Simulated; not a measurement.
# Ni5Th, HSE06: a self-consistent calculation at fixed positions

Program: an electronic-structure code (development build), plane waves with its own PAW datasets. The cell matches entry 1538952 of the Crystallography Open Database, at 0.974 times its volume per atom.

## Input

Lengths are in Å, energies in eV and positions fractional. Keys for the starting density, mixing and convergence are left out.

```yaml
crystal:
  lattice:
    - [4.88360465, 0.0, 0.0]
    - [-2.44180233, 4.22932456, 0.0]
    - [0.0, 0.0, 3.95070332]
  atoms:
    - { symbol: Ni, position: [0.3333, 0.6667, 0.0], spin: 2.0 }
    - { symbol: Ni, position: [0.6666, 0.3333, 0.0], spin: 2.0 }
    - { symbol: Ni, position: [0.5, 0.0, 0.5], spin: 2.0 }
    - { symbol: Ni, position: [0.5, 0.5, 0.5], spin: 2.0 }
    - { symbol: Ni, position: [0.0, 0.5, 0.5], spin: 2.0 }
    - { symbol: Th, position: [0.0, 0.0, 0.0] }
kpoints:
  mp_grid: { grid: [4, 4, 5], shift: [0, 0, 0] }
magnetization:
  spin_polarized: true
scf:
  occupations: { method: fermi_dirac }
hamiltonian:
  pseudopotentials: { kind: paw }
  xc: hse06
basis:
  ecutwfc: 420
```

## Result

- Free energy: -42426.7758 eV per cell, -7071.1293 eV per atom (its zero depends on the PAW datasets)
- Energy extrapolated to zero smearing: -42426.7588 eV per cell
- Valence electrons: 102
- k-points at the start of the run: 21
- Spin: collinear
- Total spin moment of the cell: about 1.6 μB

Electrons near each atom are the smooth valence density's integral over a sphere (radii in Å: Ni 1.38, Th 1.40). The spheres may overlap, only waves up to 11 Å⁻¹ are summed, and the values aren't ionic charges. The spin moments are the program's own, from other spheres that don't overlap.

| Atom | Electrons | Spin moment, μB |
|---|---|---|
| Ni 1 | 18.16 | 0.04 |
| Ni 2 | 18.16 | 0.04 |
| Ni 3 | 18.02 | 0.68 |
| Ni 4 | 18.02 | 0.68 |
| Ni 5 | 18.02 | 0.68 |
| Th 6 | 8.58 | -0.08 |

Long-wave Fourier components of the smooth valence density, as its integral over the cell times exp(-iG·r), in electrons:

| h k l | d, Å | Re | Im |
|---|---|---|---|
| 1 0 0 | 4.229 | -24.6 | 0.00 |
| 1 -1 0 | 4.229 | -24.6 | 0.00 |
| 0 1 0 | 4.229 | -24.6 | 0.00 |
| 0 0 1 | 3.951 | -9.09 | 0.00 |
| 1 0 1 | 2.887 | 3.44 | 0.00 |
| 1 0 -1 | 2.887 | 3.44 | 0.00 |
| 1 -1 1 | 2.887 | 3.44 | 0.00 |
| 1 -1 -1 | 2.887 | 3.44 | 0.00 |
| 0 1 1 | 2.887 | 3.45 | 0.00 |
| 0 1 -1 | 2.887 | 3.45 | 0.00 |
| 2 -1 0 | 2.442 | 14.4 | 0.02 |
| 1 1 0 | 2.442 | 14.4 | 0.01 |
| 1 -2 0 | 2.442 | 14.4 | 0.01 |
| 2 0 0 | 2.115 | 23.1 | -0.01 |

This state isn't known to be the ground state.
